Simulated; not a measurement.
# RuSr2As6, PBE0: a self-consistent calculation at fixed positions

Program: an electronic-structure code (development build), plane waves with its own PAW datasets. The cell is a known structure type with other elements put in, at an estimated volume. It was generated, and needn't be a real material.

## Input

Lengths are in Å, energies in eV and positions fractional. Keys for the starting density, mixing and convergence are left out.

```yaml
crystal:
  lattice:
    - [0.0, 4.627862, 4.627862]
    - [4.627862, 0.0, 4.627862]
    - [4.627862, 4.627862, 0.0]
  atoms:
    - { symbol: Ru, position: [0.0, 0.0, 0.0] }
    - { symbol: Sr, position: [0.25, 0.25, 0.25] }
    - { symbol: Sr, position: [0.75, 0.75, 0.75] }
    - { symbol: As, position: [0.777, 0.223, 0.223] }
    - { symbol: As, position: [0.223, 0.777, 0.223] }
    - { symbol: As, position: [0.223, 0.777, 0.777] }
    - { symbol: As, position: [0.777, 0.223, 0.777] }
    - { symbol: As, position: [0.223, 0.223, 0.777] }
    - { symbol: As, position: [0.777, 0.777, 0.223] }
kpoints:
  mp_grid: { grid: [2, 2, 2], shift: [0, 0, 0] }
magnetization:
  spin_polarized: false
scf:
  occupations: { method: fermi_dirac, width: 0.0221 }
hamiltonian:
  pseudopotentials: { kind: paw }
  xc: pbe0
basis:
  ecutwfc: 420
```

## Result

The hybrid ran on the mesh above. Its free energy and density were then corrected to a 4×4×4 mesh, by adding the change that a PBE run showed between the two meshes.

- Free energy: -42108.7921 eV per cell, -4678.7547 eV per atom (its zero depends on the PAW datasets)
- Valence electrons: 126
- k-points at the start of the run: 3
- Spin: not polarised

Electrons near each atom are the smooth valence density's integral over a sphere (radii in Å: Ru 1.40, Sr 1.40, As 1.40). The spheres may overlap, only waves up to 11 Å⁻¹ are summed, and the values aren't ionic charges.

| Atom | Electrons |
|---|---|
| Ru 1 | 17.88 |
| Sr 2 | 8.07 |
| Sr 3 | 8.07 |
| As 4 | 14.44 |
| As 5 | 14.44 |
| As 6 | 14.44 |
| As 7 | 14.44 |
| As 8 | 14.44 |
| As 9 | 14.44 |

Long-wave Fourier components of the smooth valence density, as its integral over the cell times exp(-iG·r), in electrons:

| h k l | d, Å | Re | Im |
|---|---|---|---|
| 0 0 1 | 5.344 | 26.5 | 0.00 |
| 0 1 0 | 5.344 | 26.5 | 0.00 |
| 1 0 0 | 5.344 | 26.5 | 0.00 |
| 1 1 1 | 5.344 | 26.5 | 0.00 |
| 0 1 1 | 4.628 | 25.5 | 0.00 |
| 1 0 1 | 4.628 | 25.5 | 0.00 |
| 1 1 0 | 4.628 | 25.5 | 0.00 |
| 0 1 -1 | 3.272 | 1.88 | 0.00 |
| 1 0 -1 | 3.272 | 1.88 | 0.00 |
| 1 1 2 | 3.272 | 1.88 | 0.00 |
| 1 -1 0 | 3.272 | 1.88 | 0.00 |
| 1 2 1 | 3.272 | 1.88 | 0.00 |
| 2 1 1 | 3.272 | 1.88 | 0.00 |
| 0 1 2 | 2.791 | 6.41 | 0.00 |

This state isn't known to be the ground state.
